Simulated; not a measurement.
# Ir4PrZn, LDA +U: a self-consistent calculation at fixed positions

Program: an electronic-structure code (development build), plane waves with its own PAW datasets. The cell is a known structure type with other elements put in, then strained and with its atoms displaced. It was generated, and needn't be a real material.

## Input

Lengths are in Å, energies in eV and positions fractional. Keys for the starting density, mixing and convergence are left out.

```yaml
crystal:
  lattice:
    - [-0.112695, 3.956807, 3.720794]
    - [3.607891, 0.110558, 3.497541]
    - [3.764241, 3.889904, -0.045792]
  atoms:
    - { symbol: Ir, position: [0.612845, 0.636629, 0.635795], spin: 1.0 }
    - { symbol: Ir, position: [0.135345, 0.622797, 0.62634], spin: -1.0 }
    - { symbol: Ir, position: [0.659125, 0.645728, 0.117769], spin: 1.0 }
    - { symbol: Ir, position: [0.627224, 0.110956, 0.631703], spin: 1.0 }
    - { symbol: Pr, position: [0.985717, 0.009236, 0.01066], spin: -2.0 }
    - { symbol: Zn, position: [0.229241, 0.276008, 0.242742] }
kpoints:
  mp_grid: { grid: [4, 4, 4], shift: [0.5, 0.0, 0.5] }
magnetization:
  spin_polarized: true
  magnetic_field: -68.94
scf:
  occupations: { method: fermi_dirac }
hamiltonian:
  pseudopotentials: { kind: paw }
  xc: lda
  hubbard:
    projectors: all-electron-ortho-atomic
    sites:
      - { species: Ir, l: d, u_eff: 3.47 }
      - { species: Pr, l: f, u_eff: 4.28 }
basis:
  ecutwfc: 420
```

## Result

- Free energy: -56640.7954 eV per cell, -9440.1326 eV per atom (its zero depends on the PAW datasets)
- Energy extrapolated to zero smearing: -56640.7189 eV per cell
- Valence electrons: 93
- k-points at the start of the run: 32
- Spin: collinear
- Total spin moment of the cell: about -1.6 μB

Electrons near each atom are the smooth valence density's integral over a sphere (radii in Å: Ir 1.40, Pr 1.40, Zn 1.40). The spheres may overlap, only waves up to 11 Å⁻¹ are summed, and the values aren't ionic charges. The spin moments are the program's own, from other spheres that don't overlap.

| Atom | Electrons | Spin moment, μB |
|---|---|---|
| Ir 1 | 16.24 | 0.16 |
| Ir 2 | 16.14 | 0.01 |
| Ir 3 | 16.23 | 0.03 |
| Ir 4 | 16.31 | 0.18 |
| Pr 5 | 10.52 | -1.95 |
| Zn 6 | 11.01 | -0.01 |

Long-wave Fourier components of the smooth valence density, as its integral over the cell times exp(-iG·r), in electrons:

| h k l | d, Å | Re | Im |
|---|---|---|---|
| 1 0 0 | 4.482 | -7.81 | 10.2 |
| 0 0 1 | 4.375 | -8.09 | 9.54 |
| 1 1 1 | 4.294 | -12.1 | -6.02 |
| 0 1 0 | 4.130 | -8.98 | 10.4 |
| 1 0 1 | 3.865 | 0.61 | -1.60 |
| 0 1 1 | 3.735 | -3.20 | 0.23 |
| 1 1 0 | 3.622 | -6.37 | 1.18 |
| 2 1 1 | 2.708 | 11.3 | -1.82 |
| 1 1 2 | 2.705 | 12.8 | 2.73 |
| 1 0 -1 | 2.701 | 12.6 | 5.77 |
| 1 -1 0 | 2.667 | 11.9 | 5.14 |
| 0 1 -1 | 2.582 | 11.9 | -1.04 |
| 1 2 1 | 2.510 | 10.7 | -5.15 |
| 2 0 1 | 2.349 | 10.9 | 19.4 |

This state isn't known to be the ground state. An open f shell has many self-consistent states, and a run often ends in a higher one.
